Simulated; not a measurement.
# CaTl2As6, a composed functional: a self-consistent calculation at fixed positions

Program: an electronic-structure code (development build), plane waves with its own PAW datasets. The cell is a known structure type with other elements put in, at an estimated volume. It was generated, and needn't be a real material.

## Input

Lengths are in Å, energies in eV and positions fractional. Keys for the starting density, mixing and convergence are left out.

```yaml
crystal:
  lattice:
    - [6.261485, 0.0, 0.0]
    - [-3.130742, 5.42261, 0.0]
    - [0.0, 0.0, 6.000535]
  atoms:
    - { symbol: Ca, position: [0.0, 0.0, 0.0] }
    - { symbol: Tl, position: [0.33333, 0.66667, 0.5] }
    - { symbol: Tl, position: [0.66667, 0.33333, 0.5] }
    - { symbol: As, position: [0.373, 0.0, 0.2899] }
    - { symbol: As, position: [0.0, 0.373, 0.2899] }
    - { symbol: As, position: [0.627, 0.627, 0.2899] }
    - { symbol: As, position: [0.0, 0.627, 0.7101] }
    - { symbol: As, position: [0.627, 0.0, 0.7101] }
    - { symbol: As, position: [0.373, 0.373, 0.7101] }
kpoints:
  mp_grid: { grid: [4, 4, 3], shift: [0.0, 0.0, 0.0] }
magnetization:
  spin_polarized: false
scf:
  occupations: { method: gaussian, width: 0.2411 }
  lower_state_search: "off"
hamiltonian:
  pseudopotentials: { kind: paw }
  xc:
    exchange: { pbe: { weight: 1.0, kappa: 0.807, mu: 0.2147 } }
    correlation: pbe
basis:
  ecutwfc: 420
```

## Result

- Free energy: -53796.1550 eV per cell, -5977.3506 eV per atom (its zero depends on the PAW datasets)
- Energy extrapolated to zero smearing: -53796.0735 eV per cell
- Valence electrons: 126
- k-points at the start of the run: 9
- Spin: not polarised

Electrons near each atom are the smooth valence density's integral over a sphere (radii in Å: Ca 1.40, Tl 1.40, As 1.40). The spheres may overlap, only waves up to 11 Å⁻¹ are summed, and the values aren't ionic charges.

| Atom | Electrons |
|---|---|
| Ca 1 | 8.50 |
| Tl 2 | 12.38 |
| Tl 3 | 12.38 |
| As 4 | 14.30 |
| As 5 | 14.30 |
| As 6 | 14.30 |
| As 7 | 14.30 |
| As 8 | 14.30 |
| As 9 | 14.30 |

Long-wave Fourier components of the smooth valence density, as its integral over the cell times exp(-iG·r), in electrons:

| h k l | d, Å | Re | Im |
|---|---|---|---|
| 0 0 1 | 6.000 | -33.1 | 0.00 |
| 0 1 0 | 5.423 | -12.7 | 0.00 |
| 1 0 0 | 5.423 | -12.7 | 0.00 |
| 1 -1 0 | 5.423 | -12.7 | 0.00 |
| 0 1 1 | 4.023 | 17.9 | 0.00 |
| 0 1 -1 | 4.023 | 17.9 | 0.00 |
| 1 0 1 | 4.023 | 17.9 | 0.00 |
| 1 0 -1 | 4.023 | 17.9 | 0.00 |
| 1 -1 1 | 4.023 | 17.9 | 0.00 |
| 1 -1 -1 | 4.023 | 17.9 | 0.00 |
| 1 1 0 | 3.131 | -9.22 | 0.00 |
| 1 -2 0 | 3.131 | -9.22 | 0.00 |
| 2 -1 0 | 3.131 | -9.22 | 0.00 |
| 0 0 2 | 3.000 | -33.6 | 0.00 |

This state isn't known to be the ground state.
